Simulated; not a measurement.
# I2Tm2O8Bi4, r2SCAN +U: a self-consistent calculation at fixed positions

Program: an electronic-structure code (development build), plane waves with its own PAW datasets. The cell is a slab in vacuum. It was generated, and needn't be a real material.

## Input

Lengths are in Å, energies in eV and positions fractional. Keys for the starting density, mixing and convergence are left out.

```yaml
crystal:
  lattice:
    - [3.954329, 0.0, 0.0]
    - [0.048121, 10.604011, 0.0]
    - [0.0, 0.0, 19.349128]
  atoms:
    - { symbol: I, position: [0.049367, 0.479169, 0.013912] }
    - { symbol: I, position: [0.04859, 0.345721, 0.209583] }
    - { symbol: Tm, position: [0.009584, 0.921311, 0.114872] }
    - { symbol: Tm, position: [0.999426, 0.758198, 0.29688] }
    - { symbol: O, position: [0.054588, 0.730871, 0.183174] }
    - { symbol: O, position: [0.982393, 0.596815, 0.372678] }
    - { symbol: O, position: [0.491568, 0.794559, 0.08101] }
    - { symbol: O, position: [0.502871, 0.6526, 0.28175] }
    - { symbol: O, position: [0.024157, 0.11206, 0.039001] }
    - { symbol: O, position: [0.026966, 0.971368, 0.226218] }
    - { symbol: O, position: [0.477907, 0.051947, 0.139768] }
    - { symbol: O, position: [0.549488, 0.895046, 0.337541] }
    - { symbol: Bi, position: [0.487942, 0.633722, 0.152025] }
    - { symbol: Bi, position: [0.493526, 0.480307, 0.348113] }
    - { symbol: Bi, position: [0.518182, 0.184022, 0.06303] }
    - { symbol: Bi, position: [0.539307, 0.061013, 0.256228] }
kpoints:
  mp_grid: { grid: [5, 2, 1], shift: [0.5, 0.5, 0.0] }
magnetization:
  spin_polarized: false
scf:
  occupations: { method: fermi_dirac }
  lower_state_search: "off"
hamiltonian:
  pseudopotentials: { kind: paw }
  xc: r2scan
  hubbard:
    projectors: all-electron-ortho-atomic
    sites:
      - { species: Tm, l: f, u_eff: 4.91 }
      - { species: O, l: p, u_eff: 5.11 }
basis:
  ecutwfc: 500
```

## Result

- Free energy: -95078.7432 eV per cell, -5942.4215 eV per atom (its zero depends on the PAW datasets)
- Energy extrapolated to zero smearing: -95078.6879 eV per cell
- Valence electrons: 188
- k-points at the start of the run: 5
- Spin: not polarised

Electrons near each atom are the smooth valence density's integral over a sphere (radii in Å: I 1.40, Tm 1.40, O 0.95, Bi 1.40). The spheres may overlap, only waves up to 11 Å⁻¹ are summed, and the values aren't ionic charges.

| Atom | Electrons |
|---|---|
| I 1 | 15.03 |
| I 2 | 15.08 |
| Tm 3 | 20.59 |
| Tm 4 | 20.64 |
| O 5 | 5.81 |
| O 6 | 5.64 |
| O 7 | 5.67 |
| O 8 | 5.74 |
| O 9 | 5.74 |
| O 10 | 5.77 |
| O 11 | 5.82 |
| O 12 | 5.59 |
| Bi 13 | 12.64 |
| Bi 14 | 12.48 |
| Bi 15 | 12.73 |
| Bi 16 | 12.58 |

Eigenvalues of the Hubbard occupation matrices (for one spin):

- Tm 3 4f: 0.10 1.00 1.00 1.00 1.00 1.00 1.00
- Tm 4 4f: 0.06 1.00 1.00 1.00 1.00 1.00 1.00
- O 5 2p: 0.80 0.87 0.90
- O 6 2p: 0.76 0.83 0.92
- O 7 2p: 0.77 0.88 0.90
- O 8 2p: 0.76 0.88 0.90
- O 9 2p: 0.76 0.90 0.92
- O 10 2p: 0.78 0.86 0.91
- O 11 2p: 0.79 0.87 0.91
- O 12 2p: 0.76 0.89 0.90

Long-wave Fourier components of the smooth valence density, as its integral over the cell times exp(-iG·r), in electrons:

| h k l | d, Å | Re | Im |
|---|---|---|---|
| 0 0 1 | 19.349 | 54.1 | -134 |
| 0 1 0 | 10.604 | 4.05 | 26.8 |
| 0 0 2 | 9.675 | -37.3 | -35.1 |
| 0 1 1 | 9.299 | 43.2 | -19.6 |
| 0 1 -1 | 9.299 | -14.4 | -2.73 |
| 0 1 2 | 7.147 | -15.8 | -53.3 |
| 0 1 -2 | 7.147 | 1.21 | 5.33 |
| 0 0 3 | 6.450 | 19.5 | -8.12 |
| 0 1 3 | 5.511 | -23.7 | -2.58 |
| 0 1 -3 | 5.511 | -19.7 | 10.2 |
| 0 2 0 | 5.302 | 12.2 | -0.43 |
| 0 2 1 | 5.114 | 8.87 | -0.90 |
| 0 2 -1 | 5.114 | 6.10 | 0.06 |
| 0 0 4 | 4.837 | -3.06 | -36.1 |

This state isn't known to be the ground state.
